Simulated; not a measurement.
# WAg2Sb2, PBE: a self-consistent calculation at fixed positions

Program: an electronic-structure code (development build), plane waves with its own PAW datasets. The cell is a known structure type with other elements put in, then strained and with its atoms displaced. It was generated, and needn't be a real material.

## Input

Lengths are in Å, energies in eV and positions fractional. Keys for the starting density, mixing and convergence are left out.

```yaml
crystal:
  lattice:
    - [4.624798, 0.04264, -0.007418]
    - [-2.275472, 3.954878, 0.058437]
    - [-0.012067, 0.102793, 7.429242]
  atoms:
    - { symbol: W, position: [0.975053, 0.064409, 0.04208] }
    - { symbol: Ag, position: [0.36581, 0.715501, 0.637397] }
    - { symbol: Ag, position: [0.712834, 0.370647, 0.370902] }
    - { symbol: Sb, position: [0.312789, 0.646371, 0.258596] }
    - { symbol: Sb, position: [0.634971, 0.302567, 0.773138] }
kpoints:
  mp_grid: { grid: [5, 5, 3], shift: [0.5, 0.5, 0.5] }
magnetization:
  spin_polarized: false
scf:
  occupations: { method: fermi_dirac }
  lower_state_search: "off"
hamiltonian:
  pseudopotentials: { kind: paw }
  xc: pbe
basis:
  ecutwfc: 420
```

## Result

- Free energy: -38529.9568 eV per cell, -7705.9914 eV per atom (its zero depends on the PAW datasets)
- Energy extrapolated to zero smearing: -38529.8533 eV per cell
- Valence electrons: 82
- k-points at the start of the run: 38
- Spin: not polarised

Electrons near each atom are the smooth valence density's integral over a sphere (radii in Å: W 1.40, Ag 1.40, Sb 1.40). The spheres may overlap, only waves up to 11 Å⁻¹ are summed, and the values aren't ionic charges.

| Atom | Electrons |
|---|---|
| W 1 | 11.86 |
| Ag 2 | 18.04 |
| Ag 3 | 18.04 |
| Sb 4 | 13.13 |
| Sb 5 | 13.04 |

Long-wave Fourier components of the smooth valence density, as its integral over the cell times exp(-iG·r), in electrons:

| h k l | d, Å | Re | Im |
|---|---|---|---|
| 0 0 1 | 7.427 | -10.4 | -2.73 |
| 1 0 0 | 4.030 | -15.4 | 2.97 |
| 0 1 0 | 3.974 | -14.8 | -1.64 |
| 1 -1 0 | 3.965 | -19.6 | 4.61 |
| 0 0 2 | 3.713 | -15.5 | -0.27 |
| 1 0 1 | 3.558 | 17.2 | -9.43 |
| 0 1 1 | 3.545 | 14.6 | -1.48 |
| 1 0 -1 | 3.526 | 14.0 | 9.90 |
| 1 -1 -1 | 3.523 | 15.7 | 5.86 |
| 1 -1 1 | 3.474 | 18.1 | 0.92 |
| 0 1 -1 | 3.465 | 17.1 | -12.4 |
| 0 1 2 | 2.752 | 33.5 | -12.5 |
| 1 0 2 | 2.746 | -5.37 | 3.19 |
| 1 -1 -2 | 2.734 | -8.23 | 5.79 |

This state isn't known to be the ground state.
